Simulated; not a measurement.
# ScCu, r2SCAN: a self-consistent calculation at fixed positions

Program: an electronic-structure code (development build), plane waves with its own PAW datasets. The cell matches entry 1523972 of the Crystallography Open Database, at 1.002 times its volume per atom.

## Input

Lengths are in Å, energies in eV and positions fractional. Keys for the starting density, mixing and convergence are left out.

```yaml
crystal:
  lattice:
    - [3.258603, 0.0, 0.0]
    - [0.0, 3.258603, 0.0]
    - [0.0, 0.0, 3.258603]
  atoms:
    - { symbol: Sc, position: [0.5, 0.5, 0.5] }
    - { symbol: Cu, position: [0.0, 0.0, 0.0] }
kpoints:
  mp_grid: { grid: [6, 6, 6], shift: [0.0, 0.0, 0.0] }
magnetization:
  spin_polarized: false
scf:
  occupations: { method: fermi_dirac }
  lower_state_search: "off"
hamiltonian:
  pseudopotentials: { kind: paw }
  xc: r2scan
basis:
  ecutwfc: 500
```

## Result

- Free energy: -8772.3796 eV per cell, -4386.1898 eV per atom (its zero depends on the PAW datasets)
- Energy extrapolated to zero smearing: -8772.3530 eV per cell
- Valence electrons: 30
- k-points at the start of the run: 20
- Spin: not polarised

Electrons near each atom are the smooth valence density's integral over a sphere (radii in Å: Sc 1.40, Cu 1.40). The spheres may overlap, only waves up to 11 Å⁻¹ are summed, and the values aren't ionic charges.

| Atom | Electrons |
|---|---|
| Sc 1 | 9.53 |
| Cu 2 | 18.52 |

Long-wave Fourier components of the smooth valence density, as its integral over the cell times exp(-iG·r), in electrons:

| h k l | d, Å | Re | Im |
|---|---|---|---|
| 0 0 1 | 3.259 | 8.43 | 0.00 |
| 0 1 0 | 3.259 | 8.43 | 0.00 |
| 1 0 0 | 3.259 | 8.43 | 0.00 |
| 0 1 1 | 2.304 | 17.4 | 0.00 |
| 0 1 -1 | 2.304 | 17.4 | 0.00 |
| 1 0 1 | 2.304 | 17.4 | 0.00 |
| 1 0 -1 | 2.304 | 17.4 | 0.00 |
| 1 1 0 | 2.304 | 17.4 | 0.00 |
| 1 -1 0 | 2.304 | 17.4 | 0.00 |
| 1 1 1 | 1.881 | 6.95 | 0.00 |
| 1 1 -1 | 1.881 | 6.95 | 0.00 |
| 1 -1 1 | 1.881 | 6.95 | 0.00 |
| 1 -1 -1 | 1.881 | 6.95 | 0.00 |
| 0 0 2 | 1.629 | 12.3 | 0.00 |

This state isn't known to be the ground state.
